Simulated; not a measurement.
# Ca4O4, r2SCAN: a self-consistent calculation at fixed positions

Program: an electronic-structure code (development build), plane waves with its own PAW datasets. The cell is strained, with displaced atoms. It was generated, and needn't be a real material.

## Input

Lengths are in Å, energies in eV and positions fractional. Keys for the starting density, mixing and convergence are left out.

```yaml
crystal:
  lattice:
    - [-2.513478, 2.490952, 5.036149]
    - [2.598541, -2.464267, 5.065338]
    - [2.573523, 2.495123, 0.027937]
  atoms:
    - { symbol: Ca, position: [0.007069, 0.979502, 0.03151] }
    - { symbol: Ca, position: [0.991102, 0.505635, 0.511551] }
    - { symbol: Ca, position: [0.525299, 0.98993, 0.490215] }
    - { symbol: Ca, position: [0.472987, 0.519447, 0.965468] }
    - { symbol: O, position: [0.239436, 0.252069, 0.047352] }
    - { symbol: O, position: [0.222882, 0.772067, 0.489907] }
    - { symbol: O, position: [0.71985, 0.206966, 0.474291] }
    - { symbol: O, position: [0.737368, 0.789356, 0.96529] }
kpoints:
  mp_grid: { grid: [3, 3, 5], shift: [0.5, 0.0, 0.5] }
magnetization:
  spin_polarized: false
scf:
  occupations: { method: cold, width: 0.0952 }
  lower_state_search: "off"
hamiltonian:
  pseudopotentials: { kind: paw }
  xc: r2scan
basis:
  ecutwfc: 500
```

## Result

- Free energy: -9574.2918 eV per cell, -1196.7865 eV per atom (its zero depends on the PAW datasets)
- Energy extrapolated to zero smearing: -9574.2918 eV per cell
- Valence electrons: 64
- k-points at the start of the run: 23
- Spin: not polarised

Electrons near each atom are the smooth valence density's integral over a sphere (radii in Å: Ca 1.40, O 0.95). The spheres may overlap, only waves up to 11 Å⁻¹ are summed, and the values aren't ionic charges.

| Atom | Electrons |
|---|---|
| Ca 1 | 8.59 |
| Ca 2 | 8.41 |
| Ca 3 | 8.73 |
| Ca 4 | 8.40 |
| O 5 | 5.60 |
| O 6 | 5.66 |
| O 7 | 5.63 |
| O 8 | 5.66 |

Long-wave Fourier components of the smooth valence density, as its integral over the cell times exp(-iG·r), in electrons:

| h k l | d, Å | Re | Im |
|---|---|---|---|
| 0 1 0 | 5.839 | 3.83 | 2.73 |
| 1 0 0 | 5.796 | 0.00 | -0.02 |
| 1 1 0 | 5.050 | -0.55 | 5.00 |
| 0 0 1 | 3.583 | -0.54 | -1.38 |
| 1 -1 0 | 3.558 | -0.24 | 2.49 |
| 0 1 1 | 3.101 | -3.68 | -2.48 |
| 1 0 -1 | 3.070 | 1.90 | -0.57 |
| 1 2 0 | 3.053 | 1.45 | 3.25 |
| 2 1 0 | 3.034 | -2.84 | -3.75 |
| 1 0 1 | 3.025 | -1.61 | -3.84 |
| 0 1 -1 | 3.008 | 1.97 | 3.65 |
| 1 1 1 | 2.943 | 4.74 | -1.88 |
| 0 2 0 | 2.919 | 4.86 | 1.58 |
| 1 1 -1 | 2.901 | 4.34 | -0.77 |

This state isn't known to be the ground state.
